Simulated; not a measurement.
# Bi4Pr2Au2, r2SCAN: a self-consistent calculation at fixed positions

Program: an electronic-structure code (development build), plane waves with its own PAW datasets. The cell matches entry 1561801 of the Crystallography Open Database, at 1.024 times its volume per atom.

## Input

Lengths are in Å, energies in eV and positions fractional. Keys for the starting density, mixing and convergence are left out.

```yaml
crystal:
  lattice:
    - [4.656958, 0.0, 0.0]
    - [0.0, 4.656958, 0.0]
    - [0.0, 0.0, 9.940003]
  atoms:
    - { symbol: Bi, position: [0.25, 0.25, 0.81824] }
    - { symbol: Bi, position: [0.75, 0.75, 0.18176] }
    - { symbol: Pr, position: [0.75, 0.75, 0.7625] }
    - { symbol: Pr, position: [0.25, 0.25, 0.2375] }
    - { symbol: Bi, position: [0.75, 0.25, 0.5] }
    - { symbol: Bi, position: [0.25, 0.75, 0.5] }
    - { symbol: Au, position: [0.75, 0.25, 0.0] }
    - { symbol: Au, position: [0.25, 0.75, 0.0] }
kpoints:
  mp_grid: { grid: [4, 4, 2], shift: [0.5, 0.5, 0.5] }
magnetization:
  spin_polarized: false
scf:
  occupations: { method: cold, width: 0.0119 }
  lower_state_search: standard
hamiltonian:
  pseudopotentials: { kind: paw }
  xc: r2scan
basis:
  ecutwfc: 500
```

## Result

- Free energy: -89871.0234 eV per cell, -11233.8779 eV per atom (its zero depends on the PAW datasets)
- Energy extrapolated to zero smearing: -89871.0234 eV per cell
- Valence electrons: 124
- k-points at the start of the run: 3
- Spin: not polarised

Electrons near each atom are the smooth valence density's integral over a sphere (radii in Å: Bi 1.40, Pr 1.40, Au 1.40). The spheres may overlap, only waves up to 11 Å⁻¹ are summed, and the values aren't ionic charges.

| Atom | Electrons |
|---|---|
| Bi 1 | 12.94 |
| Bi 2 | 12.94 |
| Pr 3 | 10.37 |
| Pr 4 | 10.37 |
| Bi 5 | 12.88 |
| Bi 6 | 12.88 |
| Au 7 | 17.89 |
| Au 8 | 17.89 |

Long-wave Fourier components of the smooth valence density, as its integral over the cell times exp(-iG·r), in electrons:

| h k l | d, Å | Re | Im |
|---|---|---|---|
| 0 0 1 | 9.940 | 21.7 | 0.00 |
| 0 0 2 | 4.970 | 21.5 | 0.00 |
| 0 1 1 | 4.217 | 3.08 | 0.00 |
| 0 1 -1 | 4.217 | -3.08 | 0.00 |
| 1 0 1 | 4.217 | 3.08 | 0.00 |
| 1 0 -1 | 4.217 | -3.08 | 0.00 |
| 0 1 2 | 3.398 | 11.5 | 0.00 |
| 0 1 -2 | 3.398 | -11.5 | 0.00 |
| 1 0 2 | 3.398 | 11.5 | 0.00 |
| 1 0 -2 | 3.398 | -11.5 | 0.00 |
| 0 0 3 | 3.313 | -11.8 | 0.00 |
| 1 1 0 | 3.293 | 12.9 | 0.00 |
| 1 -1 0 | 3.293 | -12.9 | 0.00 |
| 1 1 1 | 3.126 | 0.06 | 0.00 |

This state isn't known to be the ground state.
